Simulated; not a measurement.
# Pb4Nb9HfSi2, PBE: a self-consistent calculation at fixed positions

Program: an electronic-structure code (development build), plane waves with its own PAW datasets. The cell is a crystal's, with a point defect. It was generated, and needn't be a real material.

## Input

Lengths are in Å, energies in eV and positions fractional. Keys for the starting density, mixing and convergence are left out.

```yaml
crystal:
  lattice:
    - [-0.007793, -0.004252, 5.209942]
    - [5.453624, -5.50626, 2.601338]
    - [5.330366, 5.375209, -2.617325]
  atoms:
    - { symbol: Pb, position: [0.682334, 0.467832, 0.857996] }
    - { symbol: Pb, position: [0.173209, 0.181955, 0.51781] }
    - { symbol: Pb, position: [0.318587, 0.468171, 0.188467] }
    - { symbol: Pb, position: [0.842478, 0.844092, 0.488524] }
    - { symbol: Nb, position: [0.244306, 0.809724, 0.283627] }
    - { symbol: Nb, position: [0.043966, 0.767944, 0.855022] }
    - { symbol: Nb, position: [0.814107, 0.149205, 0.736585] }
    - { symbol: Nb, position: [0.932659, 0.301463, 0.153081] }
    - { symbol: Hf, position: [0.286624, 0.297604, 0.849139] }
    - { symbol: Nb, position: [0.389312, 0.868221, 0.740531] }
    - { symbol: Nb, position: [0.698596, 0.730349, 0.162529] }
    - { symbol: Nb, position: [0.593202, 0.128127, 0.268901] }
    - { symbol: Nb, position: [0.733983, 0.5223, 0.499251] }
    - { symbol: Nb, position: [0.240384, 0.515047, 0.499997] }
    - { symbol: Si, position: [0.193821, 0.032128, 0.996293] }
    - { symbol: Si, position: [0.740384, 0.994597, 0.013595] }
kpoints:
  mp_grid: { grid: [4, 3, 3], shift: [0.0, 0.5, 0.5] }
magnetization:
  spin_polarized: false
scf:
  occupations: { method: fermi_dirac }
  lower_state_search: "off"
hamiltonian:
  pseudopotentials: { kind: paw }
  xc: pbe
basis:
  ecutwfc: 420
```

## Result

- Free energy: -105585.7093 eV per cell, -6599.1068 eV per atom (its zero depends on the PAW datasets)
- Energy extrapolated to zero smearing: -105585.5182 eV per cell
- Valence electrons: 207
- k-points at the start of the run: 19
- Spin: not polarised

Electrons near each atom are the smooth valence density's integral over a sphere (radii in Å: Pb 1.40, Nb 1.40, Hf 1.40, Si 1.40). The spheres may overlap, only waves up to 11 Å⁻¹ are summed, and the values aren't ionic charges.

| Atom | Electrons |
|---|---|
| Pb 1 | 12.47 |
| Pb 2 | 12.37 |
| Pb 3 | 12.55 |
| Pb 4 | 12.51 |
| Nb 5 | 11.35 |
| Nb 6 | 11.41 |
| Nb 7 | 11.52 |
| Nb 8 | 11.46 |
| Hf 9 | 24.17 |
| Nb 10 | 11.35 |
| Nb 11 | 11.38 |
| Nb 12 | 11.42 |
| Nb 13 | 11.47 |
| Nb 14 | 11.58 |
| Si 15 | 3.92 |
| Si 16 | 3.81 |

Long-wave Fourier components of the smooth valence density, as its integral over the cell times exp(-iG·r), in electrons:

| h k l | d, Å | Re | Im |
|---|---|---|---|
| 0 1 0 | 7.751 | -12.8 | -13.3 |
| 0 0 1 | 7.566 | -0.49 | 8.04 |
| 0 1 -1 | 5.437 | -18.4 | -15.0 |
| 0 1 1 | 5.391 | 10.3 | -8.45 |
| 1 1 -1 | 4.702 | -3.94 | 2.72 |
| 1 0 -1 | 4.697 | -15.8 | -6.43 |
| 1 0 0 | 4.696 | 1.06 | -12.5 |
| 1 1 0 | 4.685 | -8.18 | 7.98 |
| 0 2 0 | 3.875 | -22.4 | 18.2 |
| 0 0 2 | 3.783 | -18.0 | 16.3 |
| 1 2 -1 | 3.571 | 18.8 | -2.55 |
| 1 -1 0 | 3.570 | 19.3 | 3.51 |
| 1 -1 -1 | 3.564 | -11.5 | -15.3 |
| 1 2 0 | 3.557 | 1.48 | 14.4 |

This state isn't known to be the ground state.
